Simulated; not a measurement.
# Mg2Mo2N4, a composed functional: a self-consistent calculation at fixed positions

Program: an electronic-structure code (development build), plane waves with its own PAW datasets. The cell is strained, with displaced atoms. It was generated, and needn't be a real material.

## Input

Lengths are in Å, energies in eV and positions fractional. Keys for the starting density, mixing and convergence are left out.

```yaml
crystal:
  lattice:
    - [2.961549, 0.104332, -0.057919]
    - [-1.390416, 2.419805, 0.023394]
    - [-0.209929, -0.023295, 10.230776]
  atoms:
    - { symbol: Mg, position: [0.979715, 0.010578, 0.016082] }
    - { symbol: Mg, position: [0.032291, 0.01607, 0.489429] }
    - { symbol: Mo, position: [0.294737, 0.686295, 0.751898] }
    - { symbol: Mo, position: [0.680241, 0.34521, 0.254467] }
    - { symbol: "N", position: [0.320253, 0.618715, 0.152669] }
    - { symbol: "N", position: [0.66892, 0.357466, 0.639926] }
    - { symbol: "N", position: [0.344487, 0.644173, 0.373459] }
    - { symbol: "N", position: [0.610841, 0.294293, 0.854419] }
kpoints:
  mp_grid: { grid: [5, 5, 1], shift: [0, 0, 0] }
magnetization:
  spin_polarized: false
scf:
  occupations: { method: fermi_dirac, width: 0.0212 }
hamiltonian:
  pseudopotentials: { kind: paw }
  xc: { exchange: pbe, correlation: pbe, exx: { coeff: 0.054 } }
basis:
  ecutwfc: 420
```

## Result

The hybrid ran on the mesh above. Its free energy and density were then corrected to a 7×7×2 mesh, by adding the change that a PBE run showed between the two meshes.

- Free energy: -15299.8712 eV per cell, -1912.4839 eV per atom (its zero depends on the PAW datasets)
- Valence electrons: 68
- k-points at the start of the run: 13
- Spin: not polarised

Electrons near each atom are the smooth valence density's integral over a sphere (radii in Å: Mg 1.40, Mo 1.40, N 1.02). The spheres may overlap, only waves up to 11 Å⁻¹ are summed, and the values aren't ionic charges.

| Atom | Electrons |
|---|---|
| Mg 1 | 9.50 |
| Mg 2 | 9.87 |
| Mo 3 | 13.93 |
| Mo 4 | 13.85 |
| N 5 | 5.31 |
| N 6 | 5.14 |
| N 7 | 5.19 |
| N 8 | 5.25 |

Long-wave Fourier components of the smooth valence density, as the integral over the cell of the density times exp(-iG·r), in electrons:

| h k l | d, Å | Re | Im |
|---|---|---|---|
| 0 0 1 | 10.225 | -1.01 | -1.42 |
| 0 0 2 | 5.112 | -8.77 | 0.50 |
| 0 0 3 | 3.408 | -0.88 | -4.03 |
| 1 0 0 | 2.619 | 1.58 | -1.57 |
| 1 0 -1 | 2.559 | -4.36 | 2.46 |
| 0 0 4 | 2.556 | 14.5 | -0.45 |
| 1 0 1 | 2.515 | 4.40 | 0.76 |
| 0 1 0 | 2.467 | 0.61 | -1.33 |
| 1 -1 0 | 2.458 | 1.01 | -0.57 |
| 1 -1 -1 | 2.408 | 0.64 | 4.88 |
| 0 1 -1 | 2.400 | 4.22 | -1.21 |
| 0 1 1 | 2.397 | -2.76 | 0.61 |
| 1 -1 1 | 2.373 | -0.63 | -1.17 |
| 1 0 -2 | 2.366 | 16.7 | 1.58 |

This state isn't known to be the ground state.
